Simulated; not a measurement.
# Mn2Au2Ge2, a composed functional: a self-consistent calculation at fixed positions

Program: an electronic-structure code (development build), plane waves with its own PAW datasets. The cell is a known structure type with other elements put in, at an estimated volume. It was generated, and needn't be a real material.

## Input

Lengths are in Å, energies in eV and positions fractional. Keys for the starting density, mixing and convergence are left out.

```yaml
crystal:
  lattice:
    - [4.096493, 0.0, 0.0]
    - [-2.048246, 3.547668, 0.0]
    - [0.0, 0.0, 6.616439]
  atoms:
    - { symbol: Mn, position: [0.0, 0.0, 0.5] }
    - { symbol: Au, position: [0.6667, 0.3333, 0.2158] }
    - { symbol: Au, position: [0.6666, 0.3333, 0.7842] }
    - { symbol: Mn, position: [0.0, 0.0, 0.0] }
    - { symbol: Ge, position: [0.3333, 0.6667, 0.297] }
    - { symbol: Ge, position: [0.3334, 0.6667, 0.703] }
kpoints:
  mp_grid: { grid: [5, 5, 3], shift: [0.0, 0.0, 0.0] }
magnetization:
  spin_polarized: false
scf:
  occupations: { method: fermi_dirac }
  lower_state_search: "off"
hamiltonian:
  pseudopotentials: { kind: paw }
  xc:
    exchange: { pbe: { weight: 1.0, kappa: 0.993, mu: 0.2175 } }
    correlation: pbesol
basis:
  ecutwfc: 420
```

## Result

- Free energy: -42743.2528 eV per cell, -7123.8755 eV per atom (its zero depends on the PAW datasets)
- Energy extrapolated to zero smearing: -42743.0556 eV per cell
- Valence electrons: 96
- k-points at the start of the run: 24
- Spin: not polarised

Electrons near each atom are the smooth valence density's integral over a sphere (radii in Å: Mn 1.40, Au 1.40, Ge 1.40). The spheres may overlap, only waves up to 11 Å⁻¹ are summed, and the values aren't ionic charges.

| Atom | Electrons |
|---|---|
| Mn 1 | 14.32 |
| Au 2 | 18.15 |
| Au 3 | 18.15 |
| Mn 4 | 14.28 |
| Ge 5 | 13.33 |
| Ge 6 | 13.33 |

Long-wave Fourier components of the smooth valence density, as its integral over the cell times exp(-iG·r), in electrons:

| h k l | d, Å | Re | Im |
|---|---|---|---|
| 0 0 1 | 6.616 | -0.17 | 0.00 |
| 0 1 0 | 3.548 | -1.01 | -4.82 |
| 1 0 0 | 3.548 | -1.02 | 4.82 |
| 1 -1 0 | 3.548 | -1.02 | -4.82 |
| 0 0 2 | 3.308 | -17.8 | 0.00 |
| 0 1 1 | 3.127 | 0.29 | -9.47 |
| 0 1 -1 | 3.127 | 0.29 | -9.47 |
| 1 0 1 | 3.127 | 0.29 | 9.45 |
| 1 0 -1 | 3.127 | 0.29 | 9.47 |
| 1 -1 1 | 3.127 | 0.29 | -9.45 |
| 1 -1 -1 | 3.127 | 0.29 | -9.47 |
| 0 1 2 | 2.420 | 33.3 | 2.53 |
| 0 1 -2 | 2.420 | 33.3 | 2.53 |
| 1 0 2 | 2.420 | 33.3 | -2.53 |

This state isn't known to be the ground state.
